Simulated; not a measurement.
# Zn4Os4Mg2, r2SCAN: a self-consistent calculation at fixed positions

Program: an electronic-structure code (development build), plane waves with its own PAW datasets. The cell is a known structure type with other elements put in, at an estimated volume. It was generated, and needn't be a real material.

## Input

Lengths are in Å, energies in eV and positions fractional. Keys for the starting density, mixing and convergence are left out.

```yaml
crystal:
  lattice:
    - [7.035085, 0.0, 0.0]
    - [0.0, 7.035085, 0.0]
    - [0.0, 0.0, 3.471353]
  atoms:
    - { symbol: Zn, position: [0.3783, 0.8783, 0.0] }
    - { symbol: Zn, position: [0.1217, 0.3783, 0.0] }
    - { symbol: Zn, position: [0.6217, 0.1217, 0.0] }
    - { symbol: Zn, position: [0.8783, 0.6217, 0.0] }
    - { symbol: Os, position: [0.17225, 0.67225, 0.5] }
    - { symbol: Os, position: [0.32775, 0.17225, 0.5] }
    - { symbol: Os, position: [0.82775, 0.32775, 0.5] }
    - { symbol: Os, position: [0.67225, 0.82775, 0.5] }
    - { symbol: Mg, position: [0.0, 0.0, 0.0] }
    - { symbol: Mg, position: [0.5, 0.5, 0.0] }
kpoints:
  mp_grid: { grid: [3, 3, 5], shift: [0.5, 0.5, 0.0] }
magnetization:
  spin_polarized: false
scf:
  occupations: { method: fermi_dirac, width: 0.0384 }
  lower_state_search: "off"
hamiltonian:
  pseudopotentials: { kind: paw }
  xc: r2scan
basis:
  ecutwfc: 500
```

## Result

- Free energy: -62740.1150 eV per cell, -6274.0115 eV per atom (its zero depends on the PAW datasets)
- Energy extrapolated to zero smearing: -62740.0932 eV per cell
- Valence electrons: 132
- k-points at the start of the run: 9
- Spin: not polarised

Electrons near each atom are the smooth valence density's integral over a sphere (radii in Å: Zn 1.40, Os 1.40, Mg 1.40). The spheres may overlap, only waves up to 11 Å⁻¹ are summed, and the values aren't ionic charges.

| Atom | Electrons |
|---|---|
| Zn 1 | 11.55 |
| Zn 2 | 11.55 |
| Zn 3 | 11.55 |
| Zn 4 | 11.55 |
| Os 5 | 14.51 |
| Os 6 | 14.51 |
| Os 7 | 14.51 |
| Os 8 | 14.51 |
| Mg 9 | 8.84 |
| Mg 10 | 8.84 |

Long-wave Fourier components of the smooth valence density, as its integral over the cell times exp(-iG·r), in electrons:

| h k l | d, Å | Re | Im |
|---|---|---|---|
| 1 1 0 | 4.975 | -15.9 | 0.00 |
| 1 -1 0 | 4.975 | -15.9 | 0.00 |
| 0 2 0 | 3.518 | -6.87 | 0.00 |
| 2 0 0 | 3.518 | -6.87 | 0.00 |
| 0 0 1 | 3.471 | 10.2 | 0.00 |
| 1 2 0 | 3.146 | -3.92 | 0.00 |
| 1 -2 0 | 3.146 | 3.92 | 0.00 |
| 2 1 0 | 3.146 | 3.92 | 0.00 |
| 2 -1 0 | 3.146 | -3.92 | 0.00 |
| 1 1 1 | 2.847 | 4.22 | 0.00 |
| 1 1 -1 | 2.847 | 4.22 | 0.00 |
| 1 -1 1 | 2.847 | 4.22 | 0.00 |
| 1 -1 -1 | 2.847 | 4.22 | 0.00 |
| 2 2 0 | 2.487 | 21.9 | 0.00 |

This state isn't known to be the ground state.
